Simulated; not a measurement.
# Au5Ba, a composed functional: a self-consistent calculation at fixed positions

Program: an electronic-structure code (development build), plane waves with its own PAW datasets. The cell is strained, with displaced atoms. It was generated, and needn't be a real material.

## Input

Lengths are in Å, energies in eV and positions fractional. Keys for the starting density, mixing and convergence are left out.

```yaml
crystal:
  lattice:
    - [2.71712, 4.772477, 0.042554]
    - [-2.834275, 4.840117, -0.083192]
    - [0.100375, -0.018729, 4.434851]
  atoms:
    - { symbol: Au, position: [0.326459, 0.303784, 0.996723] }
    - { symbol: Au, position: [0.693929, 0.655216, 0.038693] }
    - { symbol: Ba, position: [0.046586, 0.015615, 0.020956] }
    - { symbol: Au, position: [0.514586, 0.465957, 0.521626] }
    - { symbol: Au, position: [0.487424, 0.995362, 0.551795] }
    - { symbol: Au, position: [0.999809, 0.458322, 0.514594] }
kpoints:
  mp_grid: { grid: [4, 4, 4], shift: [0.0, 0.0, 0.0] }
magnetization:
  spin_polarized: false
scf:
  occupations: { method: cold, width: 0.1579 }
  lower_state_search: "off"
hamiltonian:
  pseudopotentials: { kind: paw }
  xc: { exchange: { b88: 0.25, pbe: 0.75 }, correlation: pbe }
basis:
  ecutwfc: 420
```

## Result

- Free energy: -71754.1184 eV per cell, -11959.0197 eV per atom (its zero depends on the PAW datasets)
- Energy extrapolated to zero smearing: -71754.1175 eV per cell
- Valence electrons: 105
- k-points at the start of the run: 36
- Spin: not polarised

Electrons near each atom are the smooth valence density's integral over a sphere (radii in Å: Au 1.40, Ba 1.40). The spheres may overlap, only waves up to 11 Å⁻¹ are summed, and the values aren't ionic charges.

| Atom | Electrons |
|---|---|
| Au 1 | 18.19 |
| Au 2 | 18.04 |
| Ba 3 | 7.52 |
| Au 4 | 17.98 |
| Au 5 | 18.14 |
| Au 6 | 18.13 |

Long-wave Fourier components of the smooth valence density, as its integral over the cell times exp(-iG·r), in electrons:

| h k l | d, Å | Re | Im |
|---|---|---|---|
| 0 1 0 | 4.854 | -22.4 | -9.35 |
| 1 1 0 | 4.805 | -29.0 | -7.55 |
| 1 0 0 | 4.754 | -22.0 | -0.78 |
| 0 0 1 | 4.431 | -8.60 | 4.12 |
| 0 1 -1 | 3.346 | 2.14 | 1.09 |
| 1 0 1 | 3.300 | 8.68 | -5.21 |
| 1 1 -1 | 3.270 | 1.78 | 3.11 |
| 1 1 1 | 3.245 | -2.85 | -1.49 |
| 0 1 1 | 3.204 | 8.32 | 5.69 |
| 1 0 -1 | 3.187 | 2.31 | 3.05 |
| 1 2 0 | 2.803 | 11.8 | 3.12 |
| 1 -1 0 | 2.773 | 13.1 | -5.72 |
| 2 1 0 | 2.745 | 12.2 | -2.87 |
| 0 2 0 | 2.427 | 17.1 | 5.85 |

This state isn't known to be the ground state.
